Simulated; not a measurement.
# Au2YbSn2, a composed functional: a self-consistent calculation at fixed positions

Program: an electronic-structure code (development build), plane waves with its own PAW datasets. The cell is a known structure type with other elements put in, at an estimated volume. It was generated, and needn't be a real material.

## Input

Lengths are in Å, energies in eV and positions fractional. Keys for the starting density, mixing and convergence are left out.

```yaml
crystal:
  lattice:
    - [0.0, 4.64368343, 0.0]
    - [4.64368343, 0.0, 0.0]
    - [2.32184171, 2.32184171, -5.44308654]
  atoms:
    - { symbol: Au, position: [0.75, 0.25, 0.5] }
    - { symbol: Au, position: [0.25, 0.75, 0.5] }
    - { symbol: Yb, position: [0.0, 0.0, 0.0] }
    - { symbol: Sn, position: [0.375, 0.375, 0.25] }
    - { symbol: Sn, position: [0.625, 0.625, 0.75] }
kpoints:
  mp_grid: { grid: [4, 4, 4], shift: [0.0, 0.0, 0.0] }
magnetization:
  spin_polarized: false
scf:
  occupations: { method: gaussian, width: 0.0136 }
  lower_state_search: standard
hamiltonian:
  pseudopotentials: { kind: paw }
  xc: { exchange: r2scan, correlation: pbesol }
basis:
  ecutwfc: 500
```

## Result

- Free energy: -52269.7333 eV per cell, -10453.9467 eV per atom (its zero depends on the PAW datasets)
- Energy extrapolated to zero smearing: -52269.7330 eV per cell
- Valence electrons: 90
- k-points at the start of the run: 13
- Spin: not polarised

Electrons near each atom are the smooth valence density's integral over a sphere (radii in Å: Au 1.40, Yb 1.40, Sn 1.40). The spheres may overlap, only waves up to 11 Å⁻¹ are summed, and the values aren't ionic charges.

| Atom | Electrons |
|---|---|
| Au 1 | 17.99 |
| Au 2 | 17.99 |
| Yb 3 | 21.90 |
| Sn 4 | 12.45 |
| Sn 5 | 12.45 |

Long-wave Fourier components of the smooth valence density, as its integral over the cell times exp(-iG·r), in electrons:

| h k l | d, Å | Re | Im |
|---|---|---|---|
| 0 0 1 | 5.443 | -11.7 | 0.00 |
| 0 1 0 | 4.271 | 4.60 | 0.00 |
| 0 1 1 | 4.271 | 4.60 | 0.00 |
| 1 0 0 | 4.271 | 4.60 | 0.00 |
| 1 0 1 | 4.271 | 4.60 | 0.00 |
| 1 1 1 | 3.284 | 9.44 | 0.00 |
| 1 -1 0 | 3.284 | 9.44 | 0.00 |
| 0 1 2 | 2.859 | 27.0 | 0.00 |
| 1 0 2 | 2.859 | 27.0 | 0.00 |
| 0 1 -1 | 2.859 | 27.0 | 0.00 |
| 1 0 -1 | 2.859 | 27.0 | 0.00 |
| 1 1 2 | 2.812 | 37.9 | 0.00 |
| 1 -1 1 | 2.812 | 37.9 | 0.00 |
| 1 -1 -1 | 2.812 | 37.9 | 0.00 |

This state isn't known to be the ground state.
